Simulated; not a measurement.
# Ba2H2Br2, Hartree-Fock: a self-consistent calculation at fixed positions

Program: an electronic-structure code (development build), plane waves with its own PAW datasets. The cell is a known structure type with other elements put in, at an estimated volume. It was generated, and needn't be a real material.

## Input

Lengths are in Å, energies in eV and positions fractional. Keys for the starting density, mixing and convergence are left out.

```yaml
crystal:
  lattice:
    - [4.559543, 0.0, 0.0]
    - [0.0, 4.559543, 0.0]
    - [0.0, 0.0, 7.429561]
  atoms:
    - { symbol: Ba, position: [0.0, 0.5, 0.19] }
    - { symbol: Ba, position: [0.5, 0.0, 0.81] }
    - { symbol: H, position: [0.0, 0.0, 0.0] }
    - { symbol: H, position: [0.5, 0.5, 0.0] }
    - { symbol: Br, position: [0.0, 0.5, 0.68] }
    - { symbol: Br, position: [0.5, 0.0, 0.32] }
kpoints:
  mp_grid: { grid: [2, 2, 1], shift: [0, 0, 0] }
magnetization:
  spin_polarized: false
scf:
  occupations: { method: fermi_dirac }
hamiltonian:
  pseudopotentials: { kind: paw }
  xc: hf
basis:
  ecutwfc: 420
```

## Result

The hybrid ran on the mesh above. Its free energy and density were then corrected to a 4×4×3 mesh, by adding the change that a PBE run showed between the two meshes.

- Free energy: -17293.3726 eV per cell, -2882.2288 eV per atom (its zero depends on the PAW datasets)
- Valence electrons: 36
- k-points at the start of the run: 3
- Spin: not polarised

Electrons near each atom are the smooth valence density's integral over a sphere (radii in Å: Ba 1.40, H 0.66, Br 1.40). The spheres may overlap, only waves up to 11 Å⁻¹ are summed, and the values aren't ionic charges.

| Atom | Electrons |
|---|---|
| Ba 1 | 7.28 |
| Ba 2 | 7.28 |
| H 3 | 0.68 |
| H 4 | 0.68 |
| Br 5 | 6.19 |
| Br 6 | 6.19 |

Long-wave Fourier components of the smooth valence density, as its integral over the cell times exp(-iG·r), in electrons:

| h k l | d, Å | Re | Im |
|---|---|---|---|
| 0 0 1 | 7.430 | 2.82 | 0.00 |
| 0 1 1 | 3.886 | 0.00 | 1.54 |
| 0 1 -1 | 3.886 | 0.00 | -1.54 |
| 1 0 1 | 3.886 | 0.00 | -1.54 |
| 1 0 -1 | 3.886 | 0.00 | 1.54 |
| 0 0 2 | 3.715 | -9.95 | 0.00 |
| 1 1 0 | 3.224 | -12.4 | 0.00 |
| 1 -1 0 | 3.224 | -12.4 | 0.00 |
| 1 1 1 | 2.958 | 1.76 | 0.00 |
| 1 1 -1 | 2.958 | 1.76 | 0.00 |
| 1 -1 1 | 2.958 | 1.76 | 0.00 |
| 1 -1 -1 | 2.958 | 1.76 | 0.00 |
| 0 1 2 | 2.880 | 0.00 | 8.43 |
| 0 1 -2 | 2.880 | 0.00 | -8.43 |

This state isn't known to be the ground state.
